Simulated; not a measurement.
# Ca8O4, r2SCAN: a self-consistent calculation at fixed positions

Program: an electronic-structure code (development build), plane waves with its own PAW datasets. The cell is a known structure type with other elements put in, at an estimated volume. It was generated, and needn't be a real material.

## Input

Lengths are in Å, energies in eV and positions fractional. Keys for the starting density, mixing and convergence are left out.

```yaml
crystal:
  lattice:
    - [6.684179, 0.0, 0.0]
    - [0.0, 4.935083, 0.0]
    - [0.0, 0.0, 9.178686]
  atoms:
    - { symbol: Ca, position: [0.03433, 0.25, 0.70169] }
    - { symbol: Ca, position: [0.46567, 0.75, 0.20169] }
    - { symbol: Ca, position: [0.53433, 0.25, 0.79831] }
    - { symbol: Ca, position: [0.96567, 0.75, 0.29831] }
    - { symbol: O, position: [0.22444, 0.25, 0.38657] }
    - { symbol: O, position: [0.27556, 0.75, 0.88657] }
    - { symbol: O, position: [0.72444, 0.25, 0.11343] }
    - { symbol: O, position: [0.77556, 0.75, 0.61343] }
    - { symbol: Ca, position: [0.1739, 0.25, 0.06482] }
    - { symbol: Ca, position: [0.3261, 0.75, 0.56482] }
    - { symbol: Ca, position: [0.6739, 0.25, 0.43518] }
    - { symbol: Ca, position: [0.8261, 0.75, 0.93518] }
kpoints:
  mp_grid: { grid: [3, 4, 2], shift: [0.0, 0.5, 0.5] }
magnetization:
  spin_polarized: false
scf:
  occupations: { method: fermi_dirac }
  lower_state_search: "off"
hamiltonian:
  pseudopotentials: { kind: paw }
  xc: r2scan
basis:
  ecutwfc: 500
```

## Result

- Free energy: -16844.2366 eV per cell, -1403.6864 eV per atom (its zero depends on the PAW datasets)
- Energy extrapolated to zero smearing: -16844.1185 eV per cell
- Valence electrons: 104
- k-points at the start of the run: 4
- Spin: not polarised

Electrons near each atom are the smooth valence density's integral over a sphere (radii in Å: Ca 1.40, O 0.95). The spheres may overlap, only waves up to 11 Å⁻¹ are summed, and the values aren't ionic charges.

| Atom | Electrons |
|---|---|
| Ca 1 | 8.37 |
| Ca 2 | 8.37 |
| Ca 3 | 8.37 |
| Ca 4 | 8.37 |
| O 5 | 5.40 |
| O 6 | 5.40 |
| O 7 | 5.40 |
| O 8 | 5.40 |
| Ca 9 | 8.34 |
| Ca 10 | 8.34 |
| Ca 11 | 8.34 |
| Ca 12 | 8.34 |

Long-wave Fourier components of the smooth valence density, as its integral over the cell times exp(-iG·r), in electrons:

| h k l | d, Å | Re | Im |
|---|---|---|---|
| 1 0 1 | 5.403 | 1.84 | 0.00 |
| 1 0 -1 | 5.403 | 1.84 | 0.00 |
| 0 0 2 | 4.589 | -0.92 | 0.00 |
| 0 1 1 | 4.347 | 2.15 | 0.00 |
| 0 1 -1 | 4.347 | -2.15 | 0.00 |
| 1 0 2 | 3.783 | -0.22 | 0.00 |
| 1 0 -2 | 3.783 | 0.22 | 0.00 |
| 1 1 1 | 3.644 | -3.66 | 0.00 |
| 1 1 -1 | 3.644 | -3.66 | 0.00 |
| 1 -1 1 | 3.644 | 3.66 | 0.00 |
| 1 -1 -1 | 3.644 | 3.66 | 0.00 |
| 2 0 0 | 3.342 | -10.7 | 0.00 |
| 2 0 1 | 3.140 | -2.75 | 0.00 |
| 2 0 -1 | 3.140 | 2.75 | 0.00 |

This state isn't known to be the ground state.
